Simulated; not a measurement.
# Pd2Cu2Co10Rb2, PBE: a self-consistent calculation at fixed positions

Program: an electronic-structure code (development build), plane waves with its own PAW datasets. The cell is a known structure type with other elements put in, then strained and with its atoms displaced. It was generated, and needn't be a real material.

## Input

Lengths are in Å, energies in eV and positions fractional. Keys for the starting density, mixing and convergence are left out.

```yaml
crystal:
  lattice:
    - [5.482813, -0.015775, 0.057188]
    - [-0.018333, 6.256684, 0.016427]
    - [-1.596764, 0.024689, 7.729086]
  atoms:
    - { symbol: Pd, position: [0.495823, 0.989696, 0.500372] }
    - { symbol: Pd, position: [0.487596, 0.495485, 0.491199] }
    - { symbol: Cu, position: [0.09995, 0.261245, 0.607594] }
    - { symbol: Cu, position: [0.869578, 0.753847, 0.381739] }
    - { symbol: Co, position: [0.707549, 0.237064, 0.635369] }
    - { symbol: Co, position: [0.263429, 0.756684, 0.36883] }
    - { symbol: Co, position: [0.704093, 0.24917, 0.892129] }
    - { symbol: Co, position: [0.292741, 0.750614, 0.106553] }
    - { symbol: Co, position: [0.036465, 0.74829, 0.664792] }
    - { symbol: Co, position: [0.96355, 0.248327, 0.346512] }
    - { symbol: Co, position: [0.317047, 0.98785, 0.72012] }
    - { symbol: Co, position: [0.69135, 0.495725, 0.282162] }
    - { symbol: Co, position: [0.688554, 0.007764, 0.287588] }
    - { symbol: Co, position: [0.320626, 0.514052, 0.709906] }
    - { symbol: Rb, position: [0.274467, 0.239166, 0.053164] }
    - { symbol: Rb, position: [0.749444, 0.7525, 0.950989] }
kpoints:
  mp_grid: { grid: [4, 3, 3], shift: [0.5, 0.0, 0.5] }
magnetization:
  spin_polarized: false
scf:
  occupations: { method: fermi_dirac }
  lower_state_search: "off"
hamiltonian:
  pseudopotentials: { kind: paw }
  xc: pbe
basis:
  ecutwfc: 420
```

## Result

- Free energy: -84965.0345 eV per cell, -5310.3147 eV per atom (its zero depends on the PAW datasets)
- Energy extrapolated to zero smearing: -84964.3631 eV per cell
- Valence electrons: 262
- k-points at the start of the run: 18
- Spin: not polarised

Electrons near each atom are the smooth valence density's integral over a sphere (radii in Å: Pd 1.40, Cu 1.40, Co 1.39, Rb 1.40). The spheres may overlap, only waves up to 11 Å⁻¹ are summed, and the values aren't ionic charges.

| Atom | Electrons |
|---|---|
| Pd 1 | 18.19 |
| Pd 2 | 18.01 |
| Cu 3 | 19.40 |
| Cu 4 | 19.76 |
| Co 5 | 17.56 |
| Co 6 | 17.57 |
| Co 7 | 16.53 |
| Co 8 | 16.40 |
| Co 9 | 16.80 |
| Co 10 | 17.00 |
| Co 11 | 17.04 |
| Co 12 | 17.28 |
| Co 13 | 17.41 |
| Co 14 | 17.23 |
| Rb 15 | 7.60 |
| Rb 16 | 7.62 |

Long-wave Fourier components of the smooth valence density, as its integral over the cell times exp(-iG·r), in electrons:

| h k l | d, Å | Re | Im |
|---|---|---|---|
| 0 0 1 | 7.745 | -74.1 | -1.01 |
| 0 1 0 | 6.256 | 1.84 | 2.07 |
| 1 0 0 | 5.381 | -14.3 | 1.02 |
| 1 0 -1 | 4.880 | -34.0 | 1.77 |
| 0 1 1 | 4.880 | 30.7 | 0.89 |
| 0 1 -1 | 4.854 | -29.8 | 0.33 |
| 1 -1 0 | 4.089 | -33.5 | 1.23 |
| 1 1 0 | 4.070 | 31.3 | 2.28 |
| 1 0 1 | 4.068 | 24.9 | -0.88 |
| 0 0 2 | 3.873 | -18.5 | 2.49 |
| 1 -1 -1 | 3.862 | -16.5 | -1.14 |
| 1 1 -1 | 3.834 | 20.5 | -2.11 |
| 1 0 -2 | 3.476 | 36.1 | -4.08 |
| 1 -1 1 | 3.412 | 7.88 | -10.3 |

This state isn't known to be the ground state.
